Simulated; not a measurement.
# Cd2Br3, a composed functional: a self-consistent calculation at fixed positions

Program: an electronic-structure code (development build), plane waves with its own PAW datasets. The cell is a crystal's, with a point defect. It was generated, and needn't be a real material.

## Input

Lengths are in Å, energies in eV and positions fractional. Keys for the starting density, mixing and convergence are left out.

```yaml
crystal:
  lattice:
    - [5.915369, 3.286103, -0.002897]
    - [-2.023034, 3.374861, 0.014061]
    - [0.012264, -2.217243, 6.162729]
  atoms:
    - { symbol: Cd, position: [0.999474, 0.99531, 0.010033] }
    - { symbol: Cd, position: [0.51241, 0.44699, 0.952057] }
    - { symbol: Br, position: [0.110544, 0.438425, 0.775337] }
    - { symbol: Br, position: [0.351823, 0.084507, 0.230577] }
    - { symbol: Br, position: [0.826726, 0.591702, 0.218977] }
kpoints:
  mp_grid: { grid: [3, 5, 3], shift: [0.5, 0.0, 0.5] }
magnetization:
  spin_polarized: false
scf:
  occupations: { method: fermi_dirac }
  lower_state_search: "off"
hamiltonian:
  pseudopotentials: { kind: paw }
  xc: { exchange: { b88: 0.78, slater: 0.22 }, correlation: pbesol }
basis:
  ecutwfc: 420
```

## Result

- Free energy: -24786.1114 eV per cell, -4957.2223 eV per atom (its zero depends on the PAW datasets)
- Energy extrapolated to zero smearing: -24786.0864 eV per cell
- Valence electrons: 61
- k-points at the start of the run: 23
- Spin: not polarised

Electrons near each atom are the smooth valence density's integral over a sphere (radii in Å: Cd 1.40, Br 1.40). The spheres may overlap, only waves up to 11 Å⁻¹ are summed, and the values aren't ionic charges.

| Atom | Electrons |
|---|---|
| Cd 1 | 18.75 |
| Cd 2 | 18.67 |
| Br 3 | 6.13 |
| Br 4 | 6.11 |
| Br 5 | 6.15 |

Long-wave Fourier components of the smooth valence density, as its integral over the cell times exp(-iG·r), in electrons:

| h k l | d, Å | Re | Im |
|---|---|---|---|
| 1 0 0 | 6.652 | 3.68 | -1.85 |
| 0 0 1 | 6.169 | 37.5 | -1.45 |
| 1 0 -1 | 4.995 | -1.65 | 2.66 |
| 1 0 1 | 4.164 | 4.00 | -0.64 |
| 0 1 0 | 3.755 | -2.81 | -5.89 |
| 0 1 -1 | 3.739 | -2.49 | 4.64 |
| 1 -1 0 | 3.395 | 26.0 | -10.0 |
| 2 0 0 | 3.326 | 26.1 | 0.57 |
| 1 1 -1 | 3.295 | 30.8 | -2.40 |
| 1 -1 1 | 3.225 | 18.5 | -4.89 |
| 2 0 -1 | 3.177 | 17.3 | -8.09 |
| 1 1 0 | 3.157 | 18.7 | 2.11 |
| 0 0 2 | 3.085 | 16.4 | 5.04 |
| 1 0 -2 | 3.014 | 0.23 | 11.3 |

This state isn't known to be the ground state.
